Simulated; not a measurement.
# BiTl6EuBa2, r2SCAN: a self-consistent calculation at fixed positions

Program: an electronic-structure code (development build), plane waves with its own PAW datasets. The cell is a known structure type with other elements put in, at an estimated volume. It was generated, and needn't be a real material.

## Input

Lengths are in Å, energies in eV and positions fractional. Keys for the starting density, mixing and convergence are left out.

```yaml
crystal:
  lattice:
    - [0.0, 5.112867, 5.112867]
    - [5.112867, 0.0, 5.112867]
    - [5.112867, 5.112867, 0.0]
  atoms:
    - { symbol: Bi, position: [0.0, 0.0, 0.0] }
    - { symbol: Tl, position: [0.765, 0.235, 0.235] }
    - { symbol: Tl, position: [0.235, 0.765, 0.235] }
    - { symbol: Tl, position: [0.235, 0.765, 0.765] }
    - { symbol: Tl, position: [0.765, 0.235, 0.765] }
    - { symbol: Tl, position: [0.235, 0.235, 0.765] }
    - { symbol: Tl, position: [0.765, 0.765, 0.235] }
    - { symbol: Eu, position: [0.5, 0.5, 0.5] }
    - { symbol: Ba, position: [0.25, 0.25, 0.25] }
    - { symbol: Ba, position: [0.75, 0.75, 0.75] }
kpoints:
  mp_grid: { grid: [3, 3, 3], shift: [0.0, 0.0, 0.0] }
magnetization:
  spin_polarized: false
scf:
  occupations: { method: fermi_dirac }
  lower_state_search: standard
hamiltonian:
  pseudopotentials: { kind: paw }
  xc: r2scan
basis:
  ecutwfc: 500
```

## Result

- Free energy: -101853.8868 eV per cell, -10185.3887 eV per atom (its zero depends on the PAW datasets)
- Energy extrapolated to zero smearing: -101853.7496 eV per cell
- Valence electrons: 130
- k-points at the start of the run: 14 (the crystal's symmetry wasn't imposed)
- Spin: not polarised

Electrons near each atom are the smooth valence density's integral over a sphere (radii in Å: Bi 1.40, Tl 1.40, Eu 1.40, Ba 1.40). The spheres may overlap, only waves up to 11 Å⁻¹ are summed, and the values aren't ionic charges.

| Atom | Electrons |
|---|---|
| Bi 1 | 14.13 |
| Tl 2 | 11.70 |
| Tl 3 | 11.70 |
| Tl 4 | 11.70 |
| Tl 5 | 11.70 |
| Tl 6 | 11.70 |
| Tl 7 | 11.70 |
| Eu 8 | 15.27 |
| Ba 9 | 7.40 |
| Ba 10 | 7.40 |

Long-wave Fourier components of the smooth valence density, as its integral over the cell times exp(-iG·r), in electrons:

| h k l | d, Å | Re | Im |
|---|---|---|---|
| 0 0 1 | 5.904 | 4.03 | 0.00 |
| 0 1 0 | 5.904 | 4.03 | 0.00 |
| 1 0 0 | 5.904 | 4.03 | 0.00 |
| 1 1 1 | 5.904 | 4.03 | 0.00 |
| 0 1 1 | 5.113 | 32.9 | 0.00 |
| 1 0 1 | 5.113 | 32.9 | 0.00 |
| 1 1 0 | 5.113 | 32.9 | 0.00 |
| 0 1 -1 | 3.615 | 13.7 | 0.00 |
| 1 0 -1 | 3.615 | 13.7 | 0.00 |
| 1 1 2 | 3.615 | 13.7 | 0.00 |
| 1 2 1 | 3.615 | 13.7 | 0.00 |
| 1 -1 0 | 3.615 | 13.7 | 0.00 |
| 2 1 1 | 3.615 | 13.7 | 0.00 |
| 0 1 2 | 3.083 | -2.94 | 0.00 |

A later search on this cell and these settings reached a state 1.1 meV per atom lower, so the state above isn't the ground state.
